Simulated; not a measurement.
# Li4Ca2, a composed functional: a self-consistent calculation at fixed positions

Program: an electronic-structure code (development build), plane waves with its own PAW datasets. The cell matches entry 1536964 of the Crystallography Open Database, at 0.984 times its volume per atom.

## Input

Lengths are in Å, energies in eV and positions fractional. Keys for the starting density, mixing and convergence are left out.

```yaml
crystal:
  lattice:
    - [0.0, 4.403912, 4.403912]
    - [4.403912, 0.0, 4.403912]
    - [4.403912, 4.403912, 0.0]
  atoms:
    - { symbol: Li, position: [0.625, 0.625, 0.625] }
    - { symbol: Li, position: [0.125, 0.625, 0.625] }
    - { symbol: Li, position: [0.625, 0.625, 0.125] }
    - { symbol: Li, position: [0.625, 0.125, 0.625] }
    - { symbol: Ca, position: [0.0, 0.0, 0.0] }
    - { symbol: Ca, position: [0.25, 0.25, 0.25] }
kpoints:
  mp_grid: { grid: [2, 2, 2], shift: [0, 0, 0] }
magnetization:
  spin_polarized: false
scf:
  occupations: { method: fermi_dirac }
hamiltonian:
  pseudopotentials: { kind: paw }
  xc:
    exchange: pbe
    correlation: pbe
    exx: { coeff: 0.408, omega: 0.301 }
basis:
  ecutwfc: 420
```

## Result

The hybrid ran on the mesh above. Its free energy and density were then corrected to a 4×4×4 mesh, by adding the change that a PBE run showed between the two meshes.

- Free energy: -4455.3586 eV per cell, -742.5598 eV per atom (its zero depends on the PAW datasets)
- Valence electrons: 32
- k-points at the start of the run: 3
- Spin: not polarised

Electrons near each atom are the smooth valence density's integral over a sphere (radii in Å: Li 1.40, Ca 1.40). The spheres may overlap, only waves up to 11 Å⁻¹ are summed, and the values aren't ionic charges.

| Atom | Electrons |
|---|---|
| Li 1 | 2.48 |
| Li 2 | 2.48 |
| Li 3 | 2.48 |
| Li 4 | 2.48 |
| Ca 5 | 8.27 |
| Ca 6 | 8.27 |

Long-wave Fourier components of the smooth valence density, as its integral over the cell times exp(-iG·r), in electrons:

| h k l | d, Å | Re | Im |
|---|---|---|---|
| 0 0 1 | 5.085 | 4.26 | -4.26 |
| 0 1 0 | 5.085 | 4.26 | -4.26 |
| 1 0 0 | 5.085 | 4.26 | -4.26 |
| 1 1 1 | 5.085 | 4.26 | 4.26 |
| 0 1 -1 | 3.114 | 11.3 | 0.00 |
| 1 0 -1 | 3.114 | 11.3 | 0.00 |
| 1 1 2 | 3.114 | 11.3 | 0.00 |
| 1 2 1 | 3.114 | 11.3 | 0.00 |
| 1 -1 0 | 3.114 | 11.3 | 0.00 |
| 2 1 1 | 3.114 | 11.3 | 0.00 |
| 0 1 2 | 2.656 | 7.39 | 7.39 |
| 0 2 1 | 2.656 | 7.39 | 7.39 |
| 1 0 2 | 2.656 | 7.39 | 7.39 |
| 1 1 -1 | 2.656 | 7.39 | -7.39 |

This state isn't known to be the ground state.
